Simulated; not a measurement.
# GdPd2Al3, a composed functional: a self-consistent calculation at fixed positions

Program: an electronic-structure code (development build), plane waves with its own PAW datasets. The cell matches entry 1523411 of the Crystallography Open Database, at 0.990 times its volume per atom.

## Input

Lengths are in Å, energies in eV and positions fractional. Keys for the starting density, mixing and convergence are left out.

```yaml
crystal:
  lattice:
    - [5.374374, 0.0, 0.0]
    - [-2.687187, 4.654349, 0.0]
    - [0.0, 0.0, 4.18008]
  atoms:
    - { symbol: Gd, position: [0.0, 0.0, 0.0] }
    - { symbol: Pd, position: [0.3333, 0.6667, 0.0] }
    - { symbol: Pd, position: [0.6666, 0.3333, 0.0] }
    - { symbol: Al, position: [0.5, 0.0, 0.5] }
    - { symbol: Al, position: [0.5, 0.5, 0.5] }
    - { symbol: Al, position: [0.0, 0.5, 0.5] }
kpoints:
  mp_grid: { grid: [2, 2, 3], shift: [0, 0, 0] }
magnetization:
  spin_polarized: false
scf:
  occupations: { method: gaussian, width: 0.0132 }
hamiltonian:
  pseudopotentials: { kind: paw }
  xc: { preset: r2scan0, exx: 0.286 }
basis:
  ecutwfc: 500
```

## Result

The hybrid ran on the mesh above. Its free energy and density were then corrected to a 4×4×4 mesh, by adding the change that an r2SCAN run showed between the two meshes.

- Free energy: -24928.5706 eV per cell, -4154.7618 eV per atom (its zero depends on the PAW datasets)
- Valence electrons: 63
- Spin: not polarised

Electrons near each atom are the smooth valence density's integral over a sphere (radii in Å: Gd 1.40, Pd 1.40, Al 1.40). The spheres may overlap, only waves up to 11 Å⁻¹ are summed, and the values aren't ionic charges.

| Atom | Electrons |
|---|---|
| Gd 1 | 15.88 |
| Pd 2 | 17.59 |
| Pd 3 | 17.59 |
| Al 4 | 2.32 |
| Al 5 | 2.34 |
| Al 6 | 2.32 |

Long-wave Fourier components of the smooth valence density, as its integral over the cell times exp(-iG·r), in electrons:

| h k l | d, Å | Re | Im |
|---|---|---|---|
| 0 1 0 | 4.654 | -2.55 | 0.00 |
| 1 0 0 | 4.654 | -2.56 | 0.00 |
| 1 -1 0 | 4.654 | -2.52 | 0.00 |
| 0 0 1 | 4.180 | 38.1 | 0.00 |
| 0 1 1 | 3.110 | -0.46 | 0.00 |
| 0 1 -1 | 3.110 | -0.48 | 0.00 |
| 1 0 1 | 3.110 | -0.47 | 0.00 |
| 1 0 -1 | 3.110 | -0.48 | 0.00 |
| 1 -1 1 | 3.110 | -0.52 | 0.00 |
| 1 -1 -1 | 3.110 | -0.52 | 0.00 |
| 1 1 0 | 2.687 | 30.5 | 0.01 |
| 1 -2 0 | 2.687 | 30.6 | 0.01 |
| 2 -1 0 | 2.687 | 30.5 | 0.01 |
| 0 2 0 | 2.327 | -0.89 | 0.00 |

This state isn't known to be the ground state.
